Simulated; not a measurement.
# W2Hg2O8, PBE: a self-consistent calculation at fixed positions

Program: an electronic-structure code (development build), plane waves with its own PAW datasets. The cell is disordered. It was generated, and needn't be a real material.

## Input

Lengths are in Å, energies in eV and positions fractional. Keys for the starting density, mixing and convergence are left out.

```yaml
crystal:
  lattice:
    - [5.147973, 0.604487, -0.683044]
    - [0.146257, 5.374144, -0.188721]
    - [-0.46679, -0.971395, 6.350162]
  atoms:
    - { symbol: W, position: [0.515321, 0.862155, 0.856706] }
    - { symbol: W, position: [0.012396, 0.272083, 0.27977] }
    - { symbol: Hg, position: [0.093107, 0.711501, 0.062939] }
    - { symbol: Hg, position: [0.793022, 0.310075, 0.793015] }
    - { symbol: O, position: [0.738063, 0.929979, 0.344009] }
    - { symbol: O, position: [0.327872, 0.61992, 0.472783] }
    - { symbol: O, position: [0.893478, 0.645655, 0.583475] }
    - { symbol: O, position: [0.397798, 0.330092, 0.041277] }
    - { symbol: O, position: [0.086153, 0.924666, 0.531883] }
    - { symbol: O, position: [0.560903, 0.630194, 0.203415] }
    - { symbol: O, position: [0.447223, 0.105987, 0.529809] }
    - { symbol: O, position: [0.529472, 0.318747, 0.346466] }
kpoints:
  mp_grid: { grid: [4, 4, 3], shift: [0.5, 0.0, 0.0] }
magnetization:
  spin_polarized: false
scf:
  occupations: { method: fermi_dirac }
  lower_state_search: "off"
hamiltonian:
  pseudopotentials: { kind: paw }
  xc: pbe
basis:
  ecutwfc: 420
```

## Result

- Free energy: -52899.5760 eV per cell, -4408.2980 eV per atom (its zero depends on the PAW datasets)
- Energy extrapolated to zero smearing: -52899.3850 eV per cell
- Valence electrons: 116
- k-points at the start of the run: 24
- Spin: not polarised

Electrons near each atom are the smooth valence density's integral over a sphere (radii in Å: W 1.40, Hg 1.40, O 0.95). The spheres may overlap, only waves up to 11 Å⁻¹ are summed, and the values aren't ionic charges.

| Atom | Electrons |
|---|---|
| W 1 | 11.60 |
| W 2 | 11.55 |
| Hg 3 | 18.50 |
| Hg 4 | 18.43 |
| O 5 | 5.23 |
| O 6 | 5.27 |
| O 7 | 5.27 |
| O 8 | 5.33 |
| O 9 | 5.25 |
| O 10 | 5.28 |
| O 11 | 5.30 |
| O 12 | 5.26 |

Long-wave Fourier components of the smooth valence density, as its integral over the cell times exp(-iG·r), in electrons:

| h k l | d, Å | Re | Im |
|---|---|---|---|
| 0 0 1 | 6.205 | 5.52 | -3.96 |
| 0 1 0 | 5.252 | -6.58 | 2.03 |
| 1 0 0 | 5.072 | 4.68 | 6.28 |
| 0 1 -1 | 4.370 | -11.3 | 3.76 |
| 1 0 -1 | 4.368 | 17.3 | 2.68 |
| 1 1 0 | 3.868 | 9.82 | 2.55 |
| 1 1 -1 | 3.766 | -9.99 | 1.80 |
| 0 1 1 | 3.724 | -3.37 | 11.7 |
| 1 0 1 | 3.597 | -10.8 | -7.01 |
| 1 -1 0 | 3.462 | -19.0 | -4.16 |
| 0 0 2 | 3.102 | 1.12 | 5.33 |
| 1 -1 -1 | 3.059 | -15.8 | 17.8 |
| 1 -1 1 | 2.988 | -3.62 | -17.9 |
| 1 1 1 | 2.947 | 14.0 | 3.60 |

This state isn't known to be the ground state.
